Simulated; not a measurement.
# Sr2Br2H2, r2SCAN: a self-consistent calculation at fixed positions

Program: an electronic-structure code (development build), plane waves with its own PAW datasets. The cell is a known structure type with other elements put in, then strained and with its atoms displaced. It was generated, and needn't be a real material.

## Input

Lengths are in Å, energies in eV and positions fractional. Keys for the starting density, mixing and convergence are left out.

```yaml
crystal:
  lattice:
    - [4.484444, -0.09206, -0.000246]
    - [-0.09206, 4.350983, -0.003041]
    - [-0.000418, -0.005157, 6.713581]
  atoms:
    - { symbol: Sr, position: [0.212248, 0.260467, 0.197587] }
    - { symbol: Sr, position: [0.753348, 0.683431, 0.767834] }
    - { symbol: Br, position: [0.20324, 0.241119, 0.649727] }
    - { symbol: Br, position: [0.741754, 0.768868, 0.346176] }
    - { symbol: H, position: [0.758156, 0.291367, 0.993397] }
    - { symbol: H, position: [0.182511, 0.738389, 0.970165] }
kpoints:
  mp_grid: { grid: [4, 4, 3], shift: [0.5, 0.5, 0.0] }
magnetization:
  spin_polarized: false
scf:
  occupations: { method: fermi_dirac, width: 0.0743 }
  lower_state_search: "off"
hamiltonian:
  pseudopotentials: { kind: paw }
  xc: r2scan
basis:
  ecutwfc: 500
```

## Result

- Free energy: -12736.7258 eV per cell, -2122.7876 eV per atom (its zero depends on the PAW datasets)
- Energy extrapolated to zero smearing: -12736.7258 eV per cell
- Valence electrons: 36
- k-points at the start of the run: 24
- Spin: not polarised

Electrons near each atom are the smooth valence density's integral over a sphere (radii in Å: Sr 1.40, Br 1.40, H 0.66). The spheres may overlap, only waves up to 11 Å⁻¹ are summed, and the values aren't ionic charges.

| Atom | Electrons |
|---|---|
| Sr 1 | 7.97 |
| Sr 2 | 8.05 |
| Br 3 | 6.20 |
| Br 4 | 6.20 |
| H 5 | 0.66 |
| H 6 | 0.65 |

Long-wave Fourier components of the smooth valence density, as the integral over the cell of the density times exp(-iG·r), in electrons:

| h k l | d, Å | Re | Im |
|---|---|---|---|
| 0 0 1 | 6.714 | -1.22 | 0.56 |
| 1 0 0 | 4.481 | 3.33 | 0.50 |
| 0 1 0 | 4.348 | -2.61 | -0.52 |
| 1 0 -1 | 3.728 | 4.78 | -1.11 |
| 1 0 1 | 3.727 | -4.15 | -1.04 |
| 0 1 -1 | 3.652 | 3.15 | 1.04 |
| 0 1 1 | 3.647 | -5.33 | -3.32 |
| 0 0 2 | 3.357 | -9.68 | -1.71 |
| 1 -1 0 | 3.188 | 13.9 | 0.20 |
| 1 1 0 | 3.058 | -13.3 | -3.32 |
| 1 -1 1 | 2.881 | 0.16 | -1.13 |
| 1 -1 -1 | 2.879 | -5.88 | -0.64 |
| 1 1 -1 | 2.784 | 0.81 | -0.23 |
| 1 1 1 | 2.781 | 4.22 | 0.49 |

This state isn't known to be the ground state.
